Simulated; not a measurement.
# I4Ce4O2, a composed functional: a self-consistent calculation at fixed positions

Program: an electronic-structure code (development build), plane waves with its own PAW datasets. The cell is a known structure type with other elements put in, at an estimated volume. It was generated, and needn't be a real material.

## Input

Lengths are in Å, energies in eV and positions fractional. Keys for the starting density, mixing and convergence are left out.

```yaml
crystal:
  lattice:
    - [0.0, 0.0, 6.383938]
    - [7.308281, 0.0, 0.0]
    - [3.654141, 6.3866, -3.191969]
  atoms:
    - { symbol: I, position: [0.84922, 0.29914, 0.69844] }
    - { symbol: I, position: [0.15078, 0.70086, 0.30156] }
    - { symbol: I, position: [0.65078, 0.99758, 0.30156] }
    - { symbol: I, position: [0.34922, 0.00242, 0.69844] }
    - { symbol: Ce, position: [0.59013, 0.58214, 0.18026] }
    - { symbol: Ce, position: [0.40987, 0.41786, 0.81974] }
    - { symbol: Ce, position: [0.90987, 0.7624, 0.81974] }
    - { symbol: Ce, position: [0.09013, 0.2376, 0.18026] }
    - { symbol: O, position: [0.25, 0.5, 0.0] }
    - { symbol: O, position: [0.75, 0.5, 0.0] }
kpoints:
  mp_grid: { grid: [3, 3, 3], shift: [0.0, 0.0, 0.5] }
magnetization:
  spin_polarized: false
scf:
  occupations: { method: fermi_dirac }
  lower_state_search: standard
hamiltonian:
  pseudopotentials: { kind: paw }
  xc: { exchange: r2scan, correlation: pbe }
basis:
  ecutwfc: 500
```

## Result

- Free energy: -57617.2319 eV per cell, -5761.7232 eV per atom (its zero depends on the PAW datasets)
- Energy extrapolated to zero smearing: -57616.7155 eV per cell
- Valence electrons: 128
- k-points at the start of the run: 8
- Spin: not polarised

Electrons near each atom are the smooth valence density's integral over a sphere (radii in Å: I 1.40, Ce 1.40, O 0.95). The spheres may overlap, only waves up to 11 Å⁻¹ are summed, and the values aren't ionic charges.

| Atom | Electrons |
|---|---|
| I 1 | 15.16 |
| I 2 | 15.16 |
| I 3 | 15.16 |
| I 4 | 15.16 |
| Ce 5 | 9.38 |
| Ce 6 | 9.38 |
| Ce 7 | 9.38 |
| Ce 8 | 9.38 |
| O 9 | 5.76 |
| O 10 | 5.76 |

Long-wave Fourier components of the smooth valence density, as its integral over the cell times exp(-iG·r), in electrons:

| h k l | d, Å | Re | Im |
|---|---|---|---|
| 0 0 1 | 6.387 | 8.39 | 0.00 |
| 0 1 0 | 6.343 | -5.51 | 0.00 |
| 0 1 1 | 6.343 | -5.51 | 0.00 |
| 1 1 -1 | 3.841 | -16.5 | 0.00 |
| 1 1 1 | 3.841 | 16.5 | 0.00 |
| 1 -1 0 | 3.841 | -16.5 | 0.00 |
| 1 -1 -2 | 3.841 | 16.5 | 0.00 |
| 0 1 2 | 3.679 | -35.6 | 0.00 |
| 0 1 -1 | 3.679 | -35.6 | 0.00 |
| 0 2 1 | 3.654 | -17.1 | 0.00 |
| 0 0 2 | 3.193 | -37.2 | 0.00 |
| 2 0 -1 | 3.192 | 53.1 | 0.00 |
| 0 2 0 | 3.172 | 8.56 | 0.00 |
| 0 2 2 | 3.172 | 8.56 | 0.00 |

This state isn't known to be the ground state.
